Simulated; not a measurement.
# Ir4Sb4, r2SCAN: a self-consistent calculation at fixed positions

Program: an electronic-structure code (development build), plane waves with its own PAW datasets. The cell is a known structure type with other elements put in, at an estimated volume. It was generated, and needn't be a real material.

## Input

Lengths are in Å, energies in eV and positions fractional. Keys for the starting density, mixing and convergence are left out.

```yaml
crystal:
  lattice:
    - [6.02153749, 0.0, 0.0]
    - [0.0, 3.7400247, 0.0]
    - [0.0, 0.0, 6.64674356]
  atoms:
    - { symbol: Ir, position: [0.0053, 0.25, 0.2037] }
    - { symbol: Ir, position: [0.4947, 0.75, 0.7037] }
    - { symbol: Ir, position: [0.5053, 0.25, 0.2963] }
    - { symbol: Ir, position: [0.9947, 0.75, 0.7963] }
    - { symbol: Sb, position: [0.1992, 0.25, 0.5808] }
    - { symbol: Sb, position: [0.3008, 0.75, 0.0808] }
    - { symbol: Sb, position: [0.6992, 0.25, 0.9192] }
    - { symbol: Sb, position: [0.8008, 0.75, 0.4192] }
kpoints:
  mp_grid: { grid: [3, 5, 3], shift: [0.0, 0.5, 0.5] }
magnetization:
  spin_polarized: false
scf:
  occupations: { method: fermi_dirac, width: 0.036 }
  lower_state_search: "off"
hamiltonian:
  pseudopotentials: { kind: paw }
  xc: r2scan
basis:
  ecutwfc: 500
```

## Result

- Free energy: -73792.3025 eV per cell, -9224.0378 eV per atom (its zero depends on the PAW datasets)
- Energy extrapolated to zero smearing: -73792.2920 eV per cell
- Valence electrons: 128
- k-points at the start of the run: 12
- Spin: not polarised

Electrons near each atom are the smooth valence density's integral over a sphere (radii in Å: Ir 1.40, Sb 1.40). The spheres may overlap, only waves up to 11 Å⁻¹ are summed, and the values aren't ionic charges.

| Atom | Electrons |
|---|---|
| Ir 1 | 16.15 |
| Ir 2 | 16.15 |
| Ir 3 | 16.15 |
| Ir 4 | 16.15 |
| Sb 5 | 13.34 |
| Sb 6 | 13.34 |
| Sb 7 | 13.34 |
| Sb 8 | 13.34 |

Long-wave Fourier components of the smooth valence density, as the integral over the cell of the density times exp(-iG·r), in electrons:

| h k l | d, Å | Re | Im |
|---|---|---|---|
| 1 0 1 | 4.463 | 2.66 | 0.00 |
| 1 0 -1 | 4.463 | 2.66 | 0.00 |
| 0 0 2 | 3.323 | -16.6 | 0.00 |
| 0 1 1 | 3.260 | -23.0 | 0.00 |
| 0 1 -1 | 3.260 | 23.0 | 0.00 |
| 2 0 0 | 3.011 | 11.8 | 0.00 |
| 1 0 2 | 2.910 | -28.5 | 0.00 |
| 1 0 -2 | 2.910 | 28.5 | 0.00 |
| 1 1 1 | 2.866 | 27.9 | 0.00 |
| 1 1 -1 | 2.866 | 27.9 | 0.00 |
| 1 -1 1 | 2.866 | -27.9 | 0.00 |
| 1 -1 -1 | 2.866 | -27.9 | 0.00 |
| 2 0 1 | 2.743 | 7.21 | 0.00 |
| 2 0 -1 | 2.743 | -7.21 | 0.00 |

This state isn't known to be the ground state.
